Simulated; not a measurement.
# TlAgRb2Br6, r2SCAN: a self-consistent calculation at fixed positions

Program: an electronic-structure code (development build), plane waves with its own PAW datasets. The cell is a known structure type with other elements put in, at an estimated volume. It was generated, and needn't be a real material.

## Input

Lengths are in Å, energies in eV and positions fractional. Keys for the starting density, mixing and convergence are left out.

```yaml
crystal:
  lattice:
    - [0.0, 5.560258, 5.560258]
    - [5.560258, 0.0, 5.560258]
    - [5.560258, 5.560258, 0.0]
  atoms:
    - { symbol: Tl, position: [0.0, 0.0, 0.0] }
    - { symbol: Ag, position: [0.5, 0.5, 0.5] }
    - { symbol: Rb, position: [0.25, 0.25, 0.25] }
    - { symbol: Rb, position: [0.75, 0.75, 0.75] }
    - { symbol: Br, position: [0.25055, 0.74945, 0.25055] }
    - { symbol: Br, position: [0.25055, 0.74945, 0.74945] }
    - { symbol: Br, position: [0.74945, 0.25055, 0.74945] }
    - { symbol: Br, position: [0.74945, 0.25055, 0.25055] }
    - { symbol: Br, position: [0.25055, 0.25055, 0.74945] }
    - { symbol: Br, position: [0.74945, 0.74945, 0.25055] }
kpoints:
  mp_grid: { grid: [3, 3, 3], shift: [0.0, 0.0, 0.0] }
magnetization:
  spin_polarized: false
scf:
  occupations: { method: fermi_dirac }
  lower_state_search: "off"
hamiltonian:
  pseudopotentials: { kind: paw }
  xc: r2scan
basis:
  ecutwfc: 500
```

## Result

- Free energy: -42387.3160 eV per cell, -4238.7316 eV per atom (its zero depends on the PAW datasets)
- Energy extrapolated to zero smearing: -42387.3008 eV per cell
- Valence electrons: 92
- k-points at the start of the run: 4
- Spin: not polarised

Electrons near each atom are the smooth valence density's integral over a sphere (radii in Å: Tl 1.40, Ag 1.40, Rb 1.40, Br 1.40). The spheres may overlap, only waves up to 11 Å⁻¹ are summed, and the values aren't ionic charges.

| Atom | Electrons |
|---|---|
| Tl 1 | 11.14 |
| Ag 2 | 17.90 |
| Rb 3 | 7.42 |
| Rb 4 | 7.42 |
| Br 5 | 6.09 |
| Br 6 | 6.09 |
| Br 7 | 6.09 |
| Br 8 | 6.09 |
| Br 9 | 6.09 |
| Br 10 | 6.09 |

Long-wave Fourier components of the smooth valence density, as its integral over the cell times exp(-iG·r), in electrons:

| h k l | d, Å | Re | Im |
|---|---|---|---|
| 0 0 1 | 6.420 | -6.30 | 0.00 |
| 0 1 0 | 6.420 | -6.30 | 0.00 |
| 1 0 0 | 6.420 | -6.30 | 0.00 |
| 1 1 1 | 6.420 | -6.30 | 0.00 |
| 0 1 1 | 5.560 | 24.3 | 0.00 |
| 1 0 1 | 5.560 | 24.3 | 0.00 |
| 1 1 0 | 5.560 | 24.3 | 0.00 |
| 0 1 -1 | 3.932 | 25.7 | 0.00 |
| 1 0 -1 | 3.932 | 25.7 | 0.00 |
| 1 1 2 | 3.932 | 25.7 | 0.00 |
| 1 2 1 | 3.932 | 25.7 | 0.00 |
| 1 -1 0 | 3.932 | 25.7 | 0.00 |
| 2 1 1 | 3.932 | 25.7 | 0.00 |
| 0 1 2 | 3.353 | -5.91 | 0.00 |

This state isn't known to be the ground state.
